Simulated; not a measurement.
# LiN2O2, r2SCAN: a self-consistent calculation at fixed positions

Program: an electronic-structure code (development build), plane waves with its own PAW datasets. The system is an isolated atom, molecule or cluster in a periodic box.

## Input

Lengths are in Å, energies in eV and positions fractional. Keys for the starting density, mixing and convergence are left out.

```yaml
crystal:
  lattice:
    - [11.494539, 0.0, 0.0]
    - [0.0, 11.494539, 0.0]
    - [0.0, 0.0, 11.494539]
  atoms:
    - { symbol: Li, position: [0.5, 0.5, 0.5] }
    - { symbol: "N", position: [0.661933459, 0.5, 0.5] }
    - { symbol: "N", position: [0.5, 0.661933459, 0.5] }
    - { symbol: O, position: [0.341401108, 0.5, 0.5] }
    - { symbol: O, position: [0.5, 0.341401108, 0.5] }
kpoints:
  mp_grid: { grid: [1, 1, 1], shift: [0.0, 0.0, 0.0] }
magnetization:
  spin_polarized: false
scf:
  occupations: { method: gaussian, width: 0.0713 }
  lower_state_search: "off"
hamiltonian:
  pseudopotentials: { kind: paw }
  xc: r2scan
basis:
  ecutwfc: 500
```

## Result

- Free energy: -2088.1382 eV per cell, -417.6276 eV per atom (its zero depends on the PAW datasets)
- Energy extrapolated to zero smearing: -2088.1135 eV per cell
- Valence electrons: 25
- k-points at the start of the run: 1
- Spin: not polarised

Electrons near each atom are the smooth valence density's integral over a sphere (radii in Å: Li 1.40, N 1.02, O 0.95). The spheres may overlap, only waves up to 11 Å⁻¹ are summed, and the values aren't ionic charges.

| Atom | Electrons |
|---|---|
| Li 1 | 4.37 |
| N 2 | 4.02 |
| N 3 | 4.02 |
| O 4 | 5.15 |
| O 5 | 5.15 |

Long-wave Fourier components of the smooth valence density, as its integral over the cell times exp(-iG·r), in electrons:

| h k l | d, Å | Re | Im |
|---|---|---|---|
| 0 0 1 | 11.495 | -24.2 | 0.00 |
| 0 1 0 | 11.495 | -19.3 | -0.94 |
| 1 0 0 | 11.495 | -19.3 | -0.94 |
| 0 1 1 | 8.128 | 18.7 | 0.94 |
| 0 1 -1 | 8.128 | 18.7 | 0.94 |
| 1 0 1 | 8.128 | 18.7 | 0.94 |
| 1 0 -1 | 8.128 | 18.7 | 0.94 |
| 1 1 0 | 8.128 | 13.8 | 1.90 |
| 1 -1 0 | 8.128 | 13.8 | 0.00 |
| 1 1 1 | 6.636 | -13.4 | -1.91 |
| 1 1 -1 | 6.636 | -13.4 | -1.91 |
| 1 -1 1 | 6.636 | -13.4 | 0.00 |
| 1 -1 -1 | 6.636 | -13.4 | 0.00 |
| 0 0 2 | 5.747 | 22.1 | 0.00 |

This state isn't known to be the ground state.
